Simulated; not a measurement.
# Ga2O4Cu2Ag6, PBE: a self-consistent calculation at fixed positions

Program: an electronic-structure code (development build), plane waves with its own PAW datasets. The cell is a stack of two films. It was generated, and needn't be a real material.

## Input

Lengths are in Å, energies in eV and positions fractional. Keys for the starting density, mixing and convergence are left out.

```yaml
crystal:
  lattice:
    - [2.938125, -0.051557, 0.066478]
    - [1.513711, -2.511081, 0.016956]
    - [0.592756, 0.167653, 25.45077]
  atoms:
    - { symbol: Ga, position: [0.026889, 0.920205, 0.076839] }
    - { symbol: Ga, position: [0.68802, 0.58355, 0.305912] }
    - { symbol: O, position: [0.664098, 0.597433, 0.037309] }
    - { symbol: O, position: [0.365822, 0.241509, 0.266255] }
    - { symbol: O, position: [0.354959, 0.256236, 0.115109] }
    - { symbol: O, position: [0.018341, 0.906281, 0.345023] }
    - { symbol: Cu, position: [0.359246, 0.248637, 0.191449] }
    - { symbol: Cu, position: [0.02232, 0.910368, 0.420868] }
    - { symbol: Ag, position: [0.715751, 0.482164, 0.516043] }
    - { symbol: Ag, position: [0.046084, 0.80002, 0.602] }
    - { symbol: Ag, position: [0.375527, 0.134612, 0.684798] }
    - { symbol: Ag, position: [0.70683, 0.470659, 0.769868] }
    - { symbol: Ag, position: [0.035022, 0.824008, 0.853866] }
    - { symbol: Ag, position: [0.388937, 0.124416, 0.939553] }
kpoints:
  mp_grid: { grid: [7, 7, 1], shift: [0.0, 0.0, 0.0] }
magnetization:
  spin_polarized: false
scf:
  occupations: { method: fermi_dirac }
  lower_state_search: "off"
hamiltonian:
  pseudopotentials: { kind: paw }
  xc: pbe
basis:
  ecutwfc: 420
```

## Result

- Free energy: -68627.7621 eV per cell, -4901.9830 eV per atom (its zero depends on the PAW datasets)
- Energy extrapolated to zero smearing: -68627.7103 eV per cell
- Valence electrons: 202
- k-points at the start of the run: 25
- Spin: not polarised

Electrons near each atom are the smooth valence density's integral over a sphere (radii in Å: Ga 1.40, O 0.95, Cu 1.40, Ag 1.40). The spheres may overlap, only waves up to 11 Å⁻¹ are summed, and the values aren't ionic charges.

| Atom | Electrons |
|---|---|
| Ga 1 | 13.39 |
| Ga 2 | 13.27 |
| O 3 | 5.73 |
| O 4 | 5.79 |
| O 5 | 5.79 |
| O 6 | 5.79 |
| Cu 7 | 18.64 |
| Cu 8 | 18.38 |
| Ag 9 | 18.12 |
| Ag 10 | 18.26 |
| Ag 11 | 18.27 |
| Ag 12 | 18.26 |
| Ag 13 | 18.25 |
| Ag 14 | 18.03 |

Long-wave Fourier components of the smooth valence density, as its integral over the cell times exp(-iG·r), in electrons:

| h k l | d, Å | Re | Im |
|---|---|---|---|
| 0 0 1 | 25.429 | -6.58 | 10.2 |
| 0 0 2 | 12.714 | -6.63 | -0.76 |
| 0 0 3 | 8.476 | -6.75 | 2.12 |
| 0 0 4 | 6.357 | -7.27 | 0.50 |
| 0 0 5 | 5.086 | -5.58 | -1.44 |
| 0 0 6 | 4.238 | -9.27 | -0.86 |
| 0 0 7 | 3.633 | -9.84 | -4.01 |
| 0 0 8 | 3.179 | -32.4 | -3.57 |
| 0 0 9 | 2.825 | -17.1 | 40.7 |
| 1 1 0 | 2.567 | 5.23 | 10.2 |
| 1 1 1 | 2.563 | -14.6 | 11.7 |
| 1 1 -1 | 2.546 | -27.4 | 3.92 |
| 0 0 10 | 2.543 | 17.5 | -0.33 |
| 1 1 2 | 2.533 | 26.6 | 15.6 |

This state isn't known to be the ground state.
